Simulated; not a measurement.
# Na2BrC2, PBE: a self-consistent calculation at fixed positions

Program: an electronic-structure code (development build), plane waves with its own PAW datasets. The cell is a known structure type with other elements put in, at an estimated volume. It was generated, and needn't be a real material.

## Input

Lengths are in Å, energies in eV and positions fractional. Keys for the starting density, mixing and convergence are left out.

```yaml
crystal:
  lattice:
    - [-2.920624, 2.920624, 2.92127]
    - [2.920624, -2.920624, 2.92127]
    - [2.920624, 2.920624, -2.92127]
  atoms:
    - { symbol: Na, position: [0.75, 0.25, 0.5] }
    - { symbol: Na, position: [0.25, 0.75, 0.5] }
    - { symbol: Br, position: [0.5, 0.5, 0.0] }
    - { symbol: C, position: [0.89724, 0.89724, 0.0] }
    - { symbol: C, position: [0.10276, 0.10276, 0.0] }
kpoints:
  mp_grid: { grid: [4, 4, 4], shift: [0.0, 0.0, 0.0] }
magnetization:
  spin_polarized: false
scf:
  occupations: { method: fermi_dirac, width: 0.0146 }
  lower_state_search: "off"
hamiltonian:
  pseudopotentials: { kind: paw }
  xc: pbe
basis:
  ecutwfc: 420
```

## Result

- Free energy: -6254.4923 eV per cell, -1250.8985 eV per atom (its zero depends on the PAW datasets)
- Energy extrapolated to zero smearing: -6254.4918 eV per cell
- Valence electrons: 33
- k-points at the start of the run: 13
- Spin: not polarised

Electrons near each atom are the smooth valence density's integral over a sphere (radii in Å: Na 1.40, Br 1.40, C 1.06). The spheres may overlap, only waves up to 11 Å⁻¹ are summed, and the values aren't ionic charges.

| Atom | Electrons |
|---|---|
| Na 1 | 8.18 |
| Na 2 | 8.18 |
| Br 3 | 6.07 |
| C 4 | 4.28 |
| C 5 | 4.28 |

Long-wave Fourier components of the smooth valence density, as its integral over the cell times exp(-iG·r), in electrons:

| h k l | d, Å | Re | Im |
|---|---|---|---|
| 0 1 0 | 4.131 | 0.55 | 0.00 |
| 0 1 -1 | 4.131 | 0.55 | 0.00 |
| 1 0 0 | 4.131 | 0.55 | 0.00 |
| 1 0 -1 | 4.131 | 0.55 | 0.00 |
| 1 -1 0 | 4.130 | -4.22 | 0.00 |
| 0 0 1 | 4.130 | -4.22 | 0.00 |
| 1 1 -1 | 2.921 | -8.96 | 0.00 |
| 1 -1 -1 | 2.921 | 20.2 | 0.00 |
| 1 -1 1 | 2.921 | 20.2 | 0.00 |
| 0 2 -1 | 2.385 | 14.6 | 0.00 |
| 1 1 0 | 2.385 | 14.6 | 0.00 |
| 1 1 -2 | 2.385 | 14.6 | 0.00 |
| 2 0 -1 | 2.385 | 14.6 | 0.00 |
| 0 1 1 | 2.385 | 1.16 | 0.00 |

This state isn't known to be the ground state.
